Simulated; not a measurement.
# S8PdMo6, r2SCAN: a self-consistent calculation at fixed positions

Program: an electronic-structure code (development build), plane waves with its own PAW datasets. The cell is a crystal's, with a point defect. It was generated, and needn't be a real material.

## Input

Lengths are in Å, energies in eV and positions fractional. Keys for the starting density, mixing and convergence are left out.

```yaml
crystal:
  lattice:
    - [6.349056, -0.012383, -0.026617]
    - [0.020865, 6.407869, -0.062047]
    - [0.006567, -0.028591, 6.251489]
  atoms:
    - { symbol: S, position: [0.37515, 0.119569, 0.762116] }
    - { symbol: S, position: [0.729177, 0.381538, 0.141046] }
    - { symbol: S, position: [0.131613, 0.7586, 0.369777] }
    - { symbol: S, position: [0.62345, 0.874478, 0.24477] }
    - { symbol: S, position: [0.266634, 0.626065, 0.868493] }
    - { symbol: S, position: [0.888036, 0.256202, 0.611727] }
    - { symbol: S, position: [0.235419, 0.233679, 0.247416] }
    - { symbol: S, position: [0.760759, 0.759785, 0.741167] }
    - { symbol: Pd, position: [0.980816, 0.986092, 0.020315] }
    - { symbol: Mo, position: [0.20477, 0.414662, 0.561483] }
    - { symbol: Mo, position: [0.554142, 0.20646, 0.418406] }
    - { symbol: Mo, position: [0.407917, 0.55852, 0.225973] }
    - { symbol: Mo, position: [0.75572, 0.605359, 0.445664] }
    - { symbol: Mo, position: [0.43402, 0.800531, 0.570346] }
    - { symbol: Mo, position: [0.578529, 0.434572, 0.769449] }
kpoints:
  mp_grid: { grid: [3, 3, 3], shift: [0.0, 0.5, 0.0] }
magnetization:
  spin_polarized: false
scf:
  occupations: { method: fermi_dirac, width: 0.0176 }
  lower_state_search: "off"
hamiltonian:
  pseudopotentials: { kind: paw }
  xc: r2scan
basis:
  ecutwfc: 500
```

## Result

- Free energy: -44045.8212 eV per cell, -2936.3881 eV per atom (its zero depends on the PAW datasets)
- Energy extrapolated to zero smearing: -44045.8138 eV per cell
- Valence electrons: 150
- k-points at the start of the run: 14
- Spin: not polarised

Electrons near each atom are the smooth valence density's integral over a sphere (radii in Å: S 1.32, Pd 1.40, Mo 1.40). The spheres may overlap, only waves up to 11 Å⁻¹ are summed, and the values aren't ionic charges.

| Atom | Electrons |
|---|---|
| S 1 | 5.57 |
| S 2 | 5.67 |
| S 3 | 5.62 |
| S 4 | 5.71 |
| S 5 | 5.64 |
| S 6 | 5.60 |
| S 7 | 5.72 |
| S 8 | 5.89 |
| Pd 9 | 17.00 |
| Mo 10 | 13.16 |
| Mo 11 | 13.16 |
| Mo 12 | 13.22 |
| Mo 13 | 13.47 |
| Mo 14 | 13.28 |
| Mo 15 | 13.09 |

Long-wave Fourier components of the smooth valence density, as its integral over the cell times exp(-iG·r), in electrons:

| h k l | d, Å | Re | Im |
|---|---|---|---|
| 0 1 0 | 6.407 | -18.2 | 2.34 |
| 1 0 0 | 6.349 | -23.5 | 0.22 |
| 0 0 1 | 6.251 | -24.8 | -2.89 |
| 1 1 0 | 4.513 | 18.2 | 2.31 |
| 1 -1 0 | 4.507 | 20.6 | 1.49 |
| 0 1 -1 | 4.507 | 17.3 | 2.57 |
| 1 0 -1 | 4.461 | 20.8 | 1.70 |
| 1 0 1 | 4.447 | 21.2 | 0.56 |
| 0 1 1 | 4.443 | 20.8 | -2.28 |
| 1 1 -1 | 3.680 | 19.8 | 7.30 |
| 1 -1 1 | 3.670 | 19.4 | -2.83 |
| 1 -1 -1 | 3.642 | 16.4 | 1.69 |
| 1 1 1 | 3.638 | 31.1 | 2.03 |
| 0 2 0 | 3.204 | 4.96 | 2.81 |

This state isn't known to be the ground state.
